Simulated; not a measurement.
# B4Er2C4Te, PBE: a self-consistent calculation at fixed positions

Program: an electronic-structure code (development build), plane waves with its own PAW datasets. The cell is a crystal's, with a point defect. It was generated, and needn't be a real material.

## Input

Lengths are in Å, energies in eV and positions fractional. Keys for the starting density, mixing and convergence are left out.

```yaml
crystal:
  lattice:
    - [5.918641, -0.056684, -0.016551]
    - [-0.056684, 5.947144, -0.054371]
    - [-0.010883, -0.03575, 3.885083]
  atoms:
    - { symbol: B, position: [0.36973, 0.892999, 0.505428] }
    - { symbol: B, position: [0.13231, 0.347496, 0.532574] }
    - { symbol: B, position: [0.673239, 0.167669, 0.47248] }
    - { symbol: B, position: [0.880361, 0.640862, 0.500559] }
    - { symbol: Er, position: [0.974141, 0.012595, 0.999442] }
    - { symbol: Er, position: [0.47919, 0.514032, 0.966716] }
    - { symbol: C, position: [0.16832, 0.678111, 0.497656] }
    - { symbol: C, position: [0.330502, 0.182406, 0.46771] }
    - { symbol: C, position: [0.856305, 0.32434, 0.489438] }
    - { symbol: C, position: [0.65322, 0.851167, 0.496911] }
    - { symbol: Te, position: [0.013013, 0.550082, 0.137521] }
kpoints:
  mp_grid: { grid: [3, 3, 5], shift: [0.0, 0.0, 0.0] }
magnetization:
  spin_polarized: false
scf:
  occupations: { method: fermi_dirac }
  lower_state_search: "off"
hamiltonian:
  pseudopotentials: { kind: paw }
  xc: pbe
basis:
  ecutwfc: 420
```

## Result

- Free energy: -32767.5930 eV per cell, -2978.8721 eV per atom (its zero depends on the PAW datasets)
- Energy extrapolated to zero smearing: -32767.0878 eV per cell
- Valence electrons: 88
- k-points at the start of the run: 23
- Spin: not polarised

Electrons near each atom are the smooth valence density's integral over a sphere (radii in Å: B 1.15, Er 1.40, C 1.06, Te 1.40). The spheres may overlap, only waves up to 11 Å⁻¹ are summed, and the values aren't ionic charges.

| Atom | Electrons |
|---|---|
| B 1 | 2.98 |
| B 2 | 3.52 |
| B 3 | 3.22 |
| B 4 | 3.83 |
| Er 5 | 20.08 |
| Er 6 | 20.03 |
| C 7 | 4.21 |
| C 8 | 3.83 |
| C 9 | 4.28 |
| C 10 | 3.70 |
| Te 11 | 15.57 |

Long-wave Fourier components of the smooth valence density, as its integral over the cell times exp(-iG·r), in electrons:

| h k l | d, Å | Re | Im |
|---|---|---|---|
| 0 1 0 | 5.946 | -12.3 | 3.31 |
| 1 0 0 | 5.918 | 14.2 | -0.74 |
| 1 -1 0 | 4.235 | 15.7 | 5.85 |
| 1 1 0 | 4.155 | 17.4 | 6.58 |
| 0 0 1 | 3.885 | 21.7 | -5.71 |
| 0 1 -1 | 3.280 | -7.74 | -0.90 |
| 1 0 -1 | 3.256 | 6.15 | 10.3 |
| 1 0 1 | 3.239 | 6.09 | -10.1 |
| 0 1 1 | 3.225 | -4.58 | 6.36 |
| 0 2 0 | 2.973 | 29.7 | -9.79 |
| 2 0 0 | 2.959 | 32.0 | 7.24 |
| 1 -1 1 | 2.876 | 23.4 | 14.3 |
| 1 1 -1 | 2.862 | 23.9 | -5.14 |
| 1 -1 -1 | 2.850 | 28.7 | -4.99 |

This state isn't known to be the ground state.
